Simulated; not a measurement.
# YTl, PBE: a self-consistent calculation at fixed positions

Program: an electronic-structure code (development build), plane waves with its own PAW datasets. The cell is a known structure type with other elements put in, at an estimated volume. It was generated, and needn't be a real material.

## Input

Lengths are in Å, energies in eV and positions fractional. Keys for the starting density, mixing and convergence are left out.

```yaml
crystal:
  lattice:
    - [0.0, 3.133197, 3.133197]
    - [3.133197, 0.0, 3.133197]
    - [3.133197, 3.133197, 0.0]
  atoms:
    - { symbol: "Y", position: [0.0, 0.0, 0.0] }
    - { symbol: Tl, position: [0.5, 0.5, 0.5] }
kpoints:
  mp_grid: { grid: [5, 5, 5], shift: [0.0, 0.0, 0.0] }
magnetization:
  spin_polarized: false
scf:
  occupations: { method: gaussian, width: 0.0436 }
  lower_state_search: "off"
hamiltonian:
  pseudopotentials: { kind: paw }
  xc: pbe
basis:
  ecutwfc: 420
```

## Result

- Free energy: -15293.0109 eV per cell, -7646.5054 eV per atom (its zero depends on the PAW datasets)
- Energy extrapolated to zero smearing: -15293.0067 eV per cell
- Valence electrons: 24
- k-points at the start of the run: 10
- Spin: not polarised

Electrons near each atom are the smooth valence density's integral over a sphere (radii in Å: Y 1.40, Tl 1.40). The spheres may overlap, only waves up to 11 Å⁻¹ are summed, and the values aren't ionic charges.

| Atom | Electrons |
|---|---|
| Y 1 | 8.79 |
| Tl 2 | 11.43 |

Long-wave Fourier components of the smooth valence density, as its integral over the cell times exp(-iG·r), in electrons:

| h k l | d, Å | Re | Im |
|---|---|---|---|
| 0 0 1 | 3.618 | -1.98 | 0.00 |
| 0 1 0 | 3.618 | -1.98 | 0.00 |
| 1 0 0 | 3.618 | -1.98 | 0.00 |
| 1 1 1 | 3.618 | -1.98 | 0.00 |
| 0 1 1 | 3.133 | 12.6 | 0.00 |
| 1 0 1 | 3.133 | 12.6 | 0.00 |
| 1 1 0 | 3.133 | 12.6 | 0.00 |
| 0 1 -1 | 2.216 | 8.01 | 0.00 |
| 1 0 -1 | 2.216 | 8.01 | 0.00 |
| 1 1 2 | 2.216 | 8.01 | 0.00 |
| 1 2 1 | 2.216 | 8.01 | 0.00 |
| 1 -1 0 | 2.216 | 8.01 | 0.00 |
| 2 1 1 | 2.216 | 8.01 | 0.00 |
| 0 1 2 | 1.889 | -0.78 | 0.00 |

This state isn't known to be the ground state.
